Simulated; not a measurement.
# Cu2Na2N2, a composed functional: a self-consistent calculation at fixed positions

Program: an electronic-structure code (development build), plane waves with its own PAW datasets. The cell is a known structure type with other elements put in, at an estimated volume. It was generated, and needn't be a real material.

## Input

Lengths are in Å, energies in eV and positions fractional. Keys for the starting density, mixing and convergence are left out.

```yaml
crystal:
  lattice:
    - [1.54123137, 2.66948803, 0.0]
    - [-1.54123137, 2.66948803, 0.0]
    - [0.0, 0.0, 10.08043158]
  atoms:
    - { symbol: Cu, position: [0.0, 0.0, 4.0e-05], spin: 1.0 }
    - { symbol: Cu, position: [0.0, 0.0, 0.50004], spin: 1.0 }
    - { symbol: Na, position: [0.3333, 0.3334, 0.2466] }
    - { symbol: Na, position: [0.6666, 0.6667, 0.7466] }
    - { symbol: "N", position: [0.6667, 0.6666, 0.098] }
    - { symbol: "N", position: [0.3334, 0.3333, 0.598] }
kpoints:
  mp_grid: { grid: [7, 7, 2], shift: [0, 0, 0] }
magnetization:
  spin_polarized: true
scf:
  occupations: { method: fermi_dirac }
hamiltonian:
  pseudopotentials: { kind: paw }
  xc: { exchange: pbe, correlation: pbe, exx: { coeff: 0.195 } }
total_charge: 1
basis:
  ecutwfc: 420
```

## Result

- Free energy: -16992.8602 eV per cell, -2832.1434 eV per atom (its zero depends on the PAW datasets)
- Energy extrapolated to zero smearing: -16992.8526 eV per cell
- Valence electrons: 65
- k-points at the start of the run: 32
- Spin: collinear
- Total spin moment of the cell: about 2.5 μB

Electrons near each atom are the smooth valence density's integral over a sphere (radii in Å: Cu 1.40, Na 1.40, N 1.02). The spheres may overlap, only waves up to 11 Å⁻¹ are summed, and the values aren't ionic charges. The spin moments are the program's own, from other spheres that don't overlap.

| Atom | Electrons | Spin moment, μB |
|---|---|---|
| Cu 1 | 18.57 | 0.41 |
| Cu 2 | 18.57 | 0.41 |
| Na 3 | 8.43 | 0.01 |
| Na 4 | 8.43 | 0.01 |
| N 5 | 4.56 | 0.77 |
| N 6 | 4.56 | 0.77 |

Long-wave Fourier components of the smooth valence density, as its integral over the cell times exp(-iG·r), in electrons:

| h k l | d, Å | Re | Im |
|---|---|---|---|
| 0 0 2 | 5.040 | 21.4 | -9.23 |
| 0 1 0 | 2.670 | 18.0 | 0.00 |
| 1 0 0 | 2.670 | 18.0 | 0.00 |
| 1 1 0 | 2.670 | 18.0 | 0.00 |
| 0 1 1 | 2.580 | -7.90 | 3.87 |
| 0 1 -1 | 2.580 | 7.89 | 3.86 |
| 1 0 1 | 2.580 | -7.89 | 3.86 |
| 1 0 -1 | 2.580 | 7.90 | 3.87 |
| 1 1 1 | 2.580 | 7.90 | -3.87 |
| 1 1 -1 | 2.580 | -7.90 | -3.87 |
| 0 0 4 | 2.520 | 34.5 | -2.21 |
| 0 1 2 | 2.359 | 30.7 | 2.64 |
| 0 1 -2 | 2.359 | 30.7 | -2.64 |
| 1 0 2 | 2.359 | 30.7 | 2.64 |

This state isn't known to be the ground state.
